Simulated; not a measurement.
# N6Th3Li6, r2SCAN: a self-consistent calculation at fixed positions

Program: an electronic-structure code (development build), plane waves with its own PAW datasets. The cell is strained, with displaced atoms. It was generated, and needn't be a real material.

## Input

Lengths are in Å, energies in eV and positions fractional. Keys for the starting density, mixing and convergence are left out.

```yaml
crystal:
  lattice:
    - [3.08217, 5.462144, 0.053602]
    - [-3.17869, 5.517869, -0.00604]
    - [0.051709, 0.023807, 5.486612]
  atoms:
    - { symbol: "N", position: [0.346284, 0.663312, 0.254141] }
    - { symbol: "N", position: [0.004994, 0.337312, 0.271363] }
    - { symbol: "N", position: [0.663956, 0.977246, 0.24717] }
    - { symbol: "N", position: [0.670131, 0.328742, 0.729208] }
    - { symbol: "N", position: [0.006554, 0.672842, 0.714487] }
    - { symbol: "N", position: [0.350059, 0.997781, 0.725247] }
    - { symbol: Th, position: [0.00215, 0.982422, 0.005766] }
    - { symbol: Th, position: [0.337239, 0.330162, 0.012651] }
    - { symbol: Th, position: [0.655028, 0.683202, 0.023507] }
    - { symbol: Li, position: [0.332659, 0.681147, 0.622283] }
    - { symbol: Li, position: [0.981189, 0.352234, 0.633765] }
    - { symbol: Li, position: [0.649279, 0.989183, 0.656973] }
    - { symbol: Li, position: [0.649612, 0.320068, 0.354173] }
    - { symbol: Li, position: [0.032403, 0.647036, 0.33963] }
    - { symbol: Li, position: [0.311463, 0.040914, 0.375896] }
kpoints:
  mp_grid: { grid: [4, 4, 4], shift: [0.5, 0.0, 0.5] }
magnetization:
  spin_polarized: false
scf:
  occupations: { method: gaussian, width: 0.0442 }
  lower_state_search: "off"
hamiltonian:
  pseudopotentials: { kind: paw }
  xc: r2scan
basis:
  ecutwfc: 500
```

## Result

- Free energy: -43287.1046 eV per cell, -2885.8070 eV per atom (its zero depends on the PAW datasets)
- Energy extrapolated to zero smearing: -43287.1046 eV per cell
- Valence electrons: 84
- k-points at the start of the run: 32
- Spin: not polarised

Electrons near each atom are the smooth valence density's integral over a sphere (radii in Å: N 1.02, Th 1.40, Li 1.40). The spheres may overlap, only waves up to 11 Å⁻¹ are summed, and the values aren't ionic charges.

| Atom | Electrons |
|---|---|
| N 1 | 4.91 |
| N 2 | 4.83 |
| N 3 | 4.93 |
| N 4 | 4.75 |
| N 5 | 4.77 |
| N 6 | 4.83 |
| Th 7 | 8.62 |
| Th 8 | 8.67 |
| Th 9 | 8.74 |
| Li 10 | 3.40 |
| Li 11 | 3.40 |
| Li 12 | 3.61 |
| Li 13 | 3.34 |
| Li 14 | 3.59 |
| Li 15 | 3.67 |

Long-wave Fourier components of the smooth valence density, as its integral over the cell times exp(-iG·r), in electrons:

| h k l | d, Å | Re | Im |
|---|---|---|---|
| 1 1 0 | 5.489 | -1.63 | 1.03 |
| 0 0 1 | 5.486 | 12.0 | -2.35 |
| 0 1 0 | 5.480 | 0.65 | 1.52 |
| 1 0 0 | 5.396 | -1.59 | -0.83 |
| 0 1 -1 | 3.901 | 0.85 | -0.23 |
| 1 1 1 | 3.898 | 0.02 | 2.18 |
| 1 0 1 | 3.888 | -1.60 | 0.92 |
| 1 1 -1 | 3.863 | 0.58 | 0.55 |
| 0 1 1 | 3.853 | 1.53 | 2.64 |
| 1 0 -1 | 3.808 | -0.48 | 0.72 |
| 1 2 0 | 3.184 | -5.14 | 0.44 |
| 2 1 0 | 3.135 | -2.73 | 0.75 |
| 1 -1 0 | 3.130 | -4.51 | 0.55 |
| 1 2 -1 | 2.756 | 4.74 | 1.62 |

This state isn't known to be the ground state.
